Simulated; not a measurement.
# Cl2Gd2C, a composed functional: a self-consistent calculation at fixed positions

Program: an electronic-structure code (development build), plane waves with its own PAW datasets. The cell is strained, with displaced atoms. It was generated, and needn't be a real material.

## Input

Lengths are in Å, energies in eV and positions fractional. Keys for the starting density, mixing and convergence are left out.

```yaml
crystal:
  lattice:
    - [1.81091, 3.054873, -0.019699]
    - [-1.991199, 3.158963, -0.083986]
    - [0.16159, -0.15047, 9.504059]
  atoms:
    - { symbol: Cl, position: [0.378302, 0.286044, 0.832154] }
    - { symbol: Cl, position: [0.643693, 0.667302, 0.181872] }
    - { symbol: Gd, position: [0.366738, 0.332015, 0.356188] }
    - { symbol: Gd, position: [0.65407, 0.719785, 0.656835] }
    - { symbol: C, position: [0.968757, 0.031512, 0.498651] }
kpoints:
  mp_grid: { grid: [6, 5, 2], shift: [0.0, 0.0, 0.5] }
magnetization:
  spin_polarized: false
scf:
  occupations: { method: fermi_dirac, width: 0.0136 }
  lower_state_search: "off"
hamiltonian:
  pseudopotentials: { kind: paw }
  xc: { exchange: rpbe, correlation: lyp }
basis:
  ecutwfc: 420
```

## Result

- Free energy: -21083.7931 eV per cell, -4216.7586 eV per atom (its zero depends on the PAW datasets)
- Energy extrapolated to zero smearing: -21083.7908 eV per cell
- Valence electrons: 54
- k-points at the start of the run: 30
- Spin: not polarised

Electrons near each atom are the smooth valence density's integral over a sphere (radii in Å: Cl 1.28, Gd 1.40, C 1.06). The spheres may overlap, only waves up to 11 Å⁻¹ are summed, and the values aren't ionic charges.

| Atom | Electrons |
|---|---|
| Cl 1 | 6.34 |
| Cl 2 | 6.32 |
| Gd 3 | 15.96 |
| Gd 4 | 15.95 |
| C 5 | 3.64 |

Long-wave Fourier components of the smooth valence density, as its integral over the cell times exp(-iG·r), in electrons:

| h k l | d, Å | Re | Im |
|---|---|---|---|
| 0 0 1 | 9.496 | -17.6 | 0.49 |
| 0 0 2 | 4.748 | -11.4 | 1.32 |
| 0 1 0 | 3.321 | -7.95 | 0.29 |
| 0 1 -1 | 3.180 | 11.0 | -3.50 |
| 0 0 3 | 3.166 | 10.8 | -1.66 |
| 1 0 0 | 3.161 | -16.2 | 1.81 |
| 1 1 0 | 3.102 | -11.7 | 2.30 |
| 0 1 1 | 3.092 | -9.37 | 3.47 |
| 1 0 1 | 3.009 | -5.65 | -0.26 |
| 1 0 -1 | 2.989 | 11.8 | -0.82 |
| 1 1 -1 | 2.976 | -6.19 | 2.06 |
| 1 1 1 | 2.922 | 10.6 | -5.75 |
| 0 1 -2 | 2.781 | -16.5 | -0.01 |
| 0 1 2 | 2.666 | 26.1 | -4.61 |

A later search on this cell and these settings reached a state 7.6 meV per atom lower, so the state above isn't the ground state.
